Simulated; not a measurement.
# Mn2DySi2, a composed functional: a self-consistent calculation at fixed positions

Program: an electronic-structure code (development build), plane waves with its own PAW datasets. The cell is strained, with displaced atoms. It was generated, and needn't be a real material.

## Input

Lengths are in Å, energies in eV and positions fractional. Keys for the starting density, mixing and convergence are left out.

```yaml
crystal:
  lattice:
    - [-0.023098, 3.812746, -0.005789]
    - [3.854802, -0.023098, -0.002808]
    - [1.919595, 1.902541, -5.141021]
  atoms:
    - { symbol: Mn, position: [0.793183, 0.341045, 0.456231] }
    - { symbol: Mn, position: [0.242423, 0.748335, 0.519709] }
    - { symbol: Dy, position: [0.986281, 0.971308, 0.005178] }
    - { symbol: Si, position: [0.30351, 0.362752, 0.243927] }
    - { symbol: Si, position: [0.716745, 0.645062, 0.746416] }
kpoints:
  mp_grid: { grid: [5, 5, 4], shift: [0.5, 0.0, 0.5] }
magnetization:
  spin_polarized: false
scf:
  occupations: { method: fermi_dirac, width: 0.0677 }
  lower_state_search: "off"
hamiltonian:
  pseudopotentials: { kind: paw }
  xc: { exchange: { rpbe: 0.53, slater: 0.47 }, correlation: pbe }
basis:
  ecutwfc: 420
```

## Result

- Free energy: -19430.5855 eV per cell, -3886.1171 eV per atom (its zero depends on the PAW datasets)
- Energy extrapolated to zero smearing: -19430.3470 eV per cell
- Valence electrons: 58
- k-points at the start of the run: 50
- Spin: not polarised

Electrons near each atom are the smooth valence density's integral over a sphere (radii in Å: Mn 1.40, Dy 1.40, Si 1.40). The spheres may overlap, only waves up to 11 Å⁻¹ are summed, and the values aren't ionic charges.

| Atom | Electrons |
|---|---|
| Mn 1 | 15.20 |
| Mn 2 | 15.14 |
| Dy 3 | 18.05 |
| Si 4 | 4.33 |
| Si 5 | 4.20 |

Long-wave Fourier components of the smooth valence density, as the integral over the cell of the density times exp(-iG·r), in electrons:

| h k l | d, Å | Re | Im |
|---|---|---|---|
| 0 0 1 | 5.137 | -8.96 | -2.49 |
| 0 1 1 | 3.611 | 13.5 | 1.69 |
| 0 1 0 | 3.607 | 5.49 | 4.48 |
| 1 0 1 | 3.578 | 11.9 | 0.85 |
| 1 0 0 | 3.571 | 17.1 | 0.86 |
| 1 -1 0 | 2.727 | -6.00 | -4.46 |
| 1 1 1 | 2.694 | -5.34 | 8.52 |
| 0 0 2 | 2.568 | 26.8 | 1.79 |
| 0 1 2 | 2.562 | 13.9 | 1.07 |
| 0 1 -1 | 2.558 | 20.2 | -0.77 |
| 1 0 2 | 2.551 | 7.02 | 0.07 |
| 1 0 -1 | 2.544 | 5.66 | 2.45 |
| 1 -1 1 | 2.410 | 27.2 | 2.79 |
| 1 -1 -1 | 2.408 | 27.6 | 1.02 |

This state isn't known to be the ground state. Spin polarisation was switched off, and a magnetic state may lie much lower.
